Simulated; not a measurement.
# Cs3CrF6, PBE: a self-consistent calculation at fixed positions

Program: an electronic-structure code (development build), plane waves with its own PAW datasets. The cell is a known structure type with other elements put in, then strained and with its atoms displaced. It was generated, and needn't be a real material.

## Input

Lengths are in Å, energies in eV and positions fractional. Keys for the starting density, mixing and convergence are left out.

```yaml
crystal:
  lattice:
    - [0.065983, 4.437727, 4.529262]
    - [4.571567, -0.018038, 4.613283]
    - [4.46285, 4.41303, 0.09068]
  atoms:
    - { symbol: Cs, position: [0.501468, 0.485706, 0.517522] }
    - { symbol: Cr, position: [0.012506, 0.986346, 0.99981] }
    - { symbol: F, position: [0.776532, 0.219188, 0.215222] }
    - { symbol: F, position: [0.19985, 0.781046, 0.218508] }
    - { symbol: F, position: [0.224605, 0.791105, 0.781105] }
    - { symbol: F, position: [0.772676, 0.206312, 0.802613] }
    - { symbol: F, position: [0.211457, 0.21582, 0.794798] }
    - { symbol: F, position: [0.807382, 0.782151, 0.208817] }
    - { symbol: Cs, position: [0.235479, 0.248695, 0.260579] }
    - { symbol: Cs, position: [0.758213, 0.742897, 0.737921] }
kpoints:
  mp_grid: { grid: [4, 4, 4], shift: [0.5, 0.0, 0.5] }
magnetization:
  spin_polarized: false
scf:
  occupations: { method: fermi_dirac }
  lower_state_search: "off"
hamiltonian:
  pseudopotentials: { kind: paw }
  xc: pbe
basis:
  ecutwfc: 420
```

## Result

- Free energy: -25248.3278 eV per cell, -2524.8328 eV per atom (its zero depends on the PAW datasets)
- Energy extrapolated to zero smearing: -25248.1235 eV per cell
- Valence electrons: 83
- k-points at the start of the run: 32
- Spin: not polarised

Electrons near each atom are the smooth valence density's integral over a sphere (radii in Å: Cs 1.40, Cr 1.40, F 0.96). The spheres may overlap, only waves up to 11 Å⁻¹ are summed, and the values aren't ionic charges.

| Atom | Electrons |
|---|---|
| Cs 1 | 6.85 |
| Cr 2 | 14.64 |
| F 3 | 6.71 |
| F 4 | 6.76 |
| F 5 | 6.74 |
| F 6 | 6.73 |
| F 7 | 6.73 |
| F 8 | 6.74 |
| Cs 9 | 6.71 |
| Cs 10 | 6.71 |

Long-wave Fourier components of the smooth valence density, as its integral over the cell times exp(-iG·r), in electrons:

| h k l | d, Å | Re | Im |
|---|---|---|---|
| 0 1 0 | 5.254 | 14.2 | 0.44 |
| 1 1 1 | 5.226 | 15.9 | 0.19 |
| 1 0 0 | 5.127 | 15.5 | -0.78 |
| 0 0 1 | 5.088 | 14.5 | 0.42 |
| 1 1 0 | 4.523 | 20.3 | 1.75 |
| 0 1 1 | 4.481 | 19.9 | 0.36 |
| 1 0 1 | 4.434 | 20.2 | -2.76 |
| 1 2 1 | 3.247 | 11.1 | 3.95 |
| 2 1 1 | 3.169 | 11.2 | -0.90 |
| 1 -1 0 | 3.167 | 10.1 | -3.44 |
| 0 1 -1 | 3.164 | 10.8 | -0.14 |
| 1 1 2 | 3.137 | 10.7 | -0.66 |
| 1 0 -1 | 3.124 | 10.3 | 2.00 |
| 1 2 0 | 2.751 | 4.62 | 0.92 |

This state isn't known to be the ground state.
